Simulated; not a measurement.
# Ag6Ca6As6, PBE: a self-consistent calculation at fixed positions

Program: an electronic-structure code (development build), plane waves with its own PAW datasets. The cell is a slab in vacuum. It was generated, and needn't be a real material.

## Input

Lengths are in Å, energies in eV and positions fractional. Keys for the starting density, mixing and convergence are left out.

```yaml
crystal:
  lattice:
    - [11.98127, 0.0, 0.0]
    - [0.160296, 4.346964, 0.0]
    - [0.0, 0.0, 17.684166]
  atoms:
    - { symbol: Ag, position: [0.661572, 0.015893, 0.130012] }
    - { symbol: Ag, position: [0.200532, 0.997389, 0.372687] }
    - { symbol: Ag, position: [0.299477, 0.109455, 0.192047] }
    - { symbol: Ag, position: [0.81981, 0.096145, 0.401141] }
    - { symbol: Ag, position: [0.913677, 0.020619, 0.150789] }
    - { symbol: Ag, position: [0.424339, 0.976995, 0.34833] }
    - { symbol: Ca, position: [0.023706, 0.485827, 0.013121] }
    - { symbol: Ca, position: [0.50814, 0.476178, 0.202633] }
    - { symbol: Ca, position: [0.278391, 0.526616, 0.056348] }
    - { symbol: Ca, position: [0.783707, 0.457466, 0.265874] }
    - { symbol: Ca, position: [0.593992, 0.525684, 0.411226] }
    - { symbol: Ca, position: [0.111636, 0.527314, 0.227295] }
    - { symbol: As, position: [0.456615, 0.003354, 0.099416] }
    - { symbol: As, position: [0.928702, 0.950863, 0.303167] }
    - { symbol: As, position: [0.103877, 0.050562, 0.082865] }
    - { symbol: As, position: [0.658368, 0.089094, 0.306374] }
    - { symbol: As, position: [0.771717, 0.5711, 0.130819] }
    - { symbol: As, position: [0.271125, 0.569944, 0.303764] }
kpoints:
  mp_grid: { grid: [2, 4, 1], shift: [0.0, 0.0, 0.0] }
magnetization:
  spin_polarized: false
scf:
  occupations: { method: fermi_dirac }
  lower_state_search: "off"
hamiltonian:
  pseudopotentials: { kind: paw }
  xc: pbe
basis:
  ecutwfc: 420
```

## Result

- Free energy: -85581.4943 eV per cell, -4754.5275 eV per atom (its zero depends on the PAW datasets)
- Energy extrapolated to zero smearing: -85581.3887 eV per cell
- Valence electrons: 264
- k-points at the start of the run: 6
- Spin: not polarised

Electrons near each atom are the smooth valence density's integral over a sphere (radii in Å: Ag 1.40, Ca 1.40, As 1.40). The spheres may overlap, only waves up to 11 Å⁻¹ are summed, and the values aren't ionic charges.

| Atom | Electrons |
|---|---|
| Ag 1 | 18.23 |
| Ag 2 | 18.03 |
| Ag 3 | 18.12 |
| Ag 4 | 18.23 |
| Ag 5 | 18.09 |
| Ag 6 | 18.01 |
| Ca 7 | 8.59 |
| Ca 8 | 8.49 |
| Ca 9 | 8.42 |
| Ca 10 | 8.97 |
| Ca 11 | 8.43 |
| Ca 12 | 8.64 |
| As 13 | 14.14 |
| As 14 | 14.23 |
| As 15 | 14.23 |
| As 16 | 14.24 |
| As 17 | 14.26 |
| As 18 | 14.26 |

Long-wave Fourier components of the smooth valence density, as its integral over the cell times exp(-iG·r), in electrons:

| h k l | d, Å | Re | Im |
|---|---|---|---|
| 0 0 1 | 17.684 | 25.2 | -193 |
| 1 0 0 | 11.973 | -0.12 | 2.35 |
| 1 0 1 | 9.915 | 14.5 | 0.90 |
| 1 0 -1 | 9.915 | 7.05 | -10.7 |
| 0 0 2 | 8.842 | -48.9 | -13.3 |
| 1 0 2 | 7.113 | 17.5 | -5.80 |
| 1 0 -2 | 7.113 | 0.33 | 3.05 |
| 2 0 0 | 5.987 | -30.8 | 13.3 |
| 0 0 3 | 5.895 | 15.2 | -51.2 |
| 2 0 1 | 5.670 | 30.8 | 20.2 |
| 2 0 -1 | 5.670 | 0.06 | -37.3 |
| 1 0 3 | 5.288 | 13.9 | -22.0 |
| 1 0 -3 | 5.288 | -5.34 | -28.8 |
| 2 0 2 | 4.957 | 11.2 | -27.7 |

This state isn't known to be the ground state.
